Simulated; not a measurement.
# Be3P6, r2SCAN: a self-consistent calculation at fixed positions

Program: an electronic-structure code (development build), plane waves with its own PAW datasets. The cell is a known structure type with other elements put in, at an estimated volume. It was generated, and needn't be a real material.

## Input

Lengths are in Å, energies in eV and positions fractional. Keys for the starting density, mixing and convergence are left out.

```yaml
crystal:
  lattice:
    - [5.294019, 0.0, 0.0]
    - [-2.647009, 4.584758, 0.0]
    - [0.0, 0.0, 5.855266]
  atoms:
    - { symbol: Be, position: [0.47, 0.0, 0.3333] }
    - { symbol: Be, position: [0.0, 0.47, 0.66663] }
    - { symbol: Be, position: [0.53, 0.53, 0.99997] }
    - { symbol: P, position: [0.419, 0.269, 0.213] }
    - { symbol: P, position: [0.731, 0.15, 0.54633] }
    - { symbol: P, position: [0.85, 0.581, 0.87967] }
    - { symbol: P, position: [0.269, 0.419, 0.787] }
    - { symbol: P, position: [0.15, 0.731, 0.45367] }
    - { symbol: P, position: [0.581, 0.85, 0.12033] }
kpoints:
  mp_grid: { grid: [4, 4, 3], shift: [0.0, 0.0, 0.0] }
magnetization:
  spin_polarized: false
scf:
  occupations: { method: cold, width: 0.0132 }
  lower_state_search: "off"
hamiltonian:
  pseudopotentials: { kind: paw }
  xc: r2scan
basis:
  ecutwfc: 500
```

## Result

- Free energy: -4817.3362 eV per cell, -535.2596 eV per atom (its zero depends on the PAW datasets)
- Energy extrapolated to zero smearing: -4817.3361 eV per cell
- Valence electrons: 36
- k-points at the start of the run: 10
- Spin: not polarised

Electrons near each atom are the smooth valence density's integral over a sphere (radii in Å: Be 1.31, P 1.39). The spheres may overlap, only waves up to 11 Å⁻¹ are summed, and the values aren't ionic charges.

| Atom | Electrons |
|---|---|
| Be 1 | 4.64 |
| Be 2 | 4.64 |
| Be 3 | 4.64 |
| P 4 | 4.76 |
| P 5 | 4.76 |
| P 6 | 4.76 |
| P 7 | 4.76 |
| P 8 | 4.76 |
| P 9 | 4.76 |

Long-wave Fourier components of the smooth valence density, as its integral over the cell times exp(-iG·r), in electrons:

| h k l | d, Å | Re | Im |
|---|---|---|---|
| 1 0 0 | 4.585 | -3.82 | 0.00 |
| 1 -1 0 | 4.585 | -3.82 | 0.00 |
| 0 1 0 | 4.585 | -3.82 | 0.00 |
| 1 0 1 | 3.610 | -3.95 | 6.84 |
| 1 0 -1 | 3.610 | -2.46 | -4.26 |
| 1 -1 1 | 3.610 | 4.92 | 0.00 |
| 1 -1 -1 | 3.610 | 7.89 | 0.00 |
| 0 1 1 | 3.610 | -2.46 | -4.26 |
| 0 1 -1 | 3.610 | -3.95 | 6.84 |
| 2 -1 0 | 2.647 | -1.93 | -2.46 |
| 1 1 0 | 2.647 | -1.93 | 2.46 |
| 1 -2 0 | 2.647 | -1.93 | 2.46 |
| 0 1 2 | 2.467 | -0.26 | 0.45 |
| 0 1 -2 | 2.467 | 1.70 | 2.94 |

This state isn't known to be the ground state.
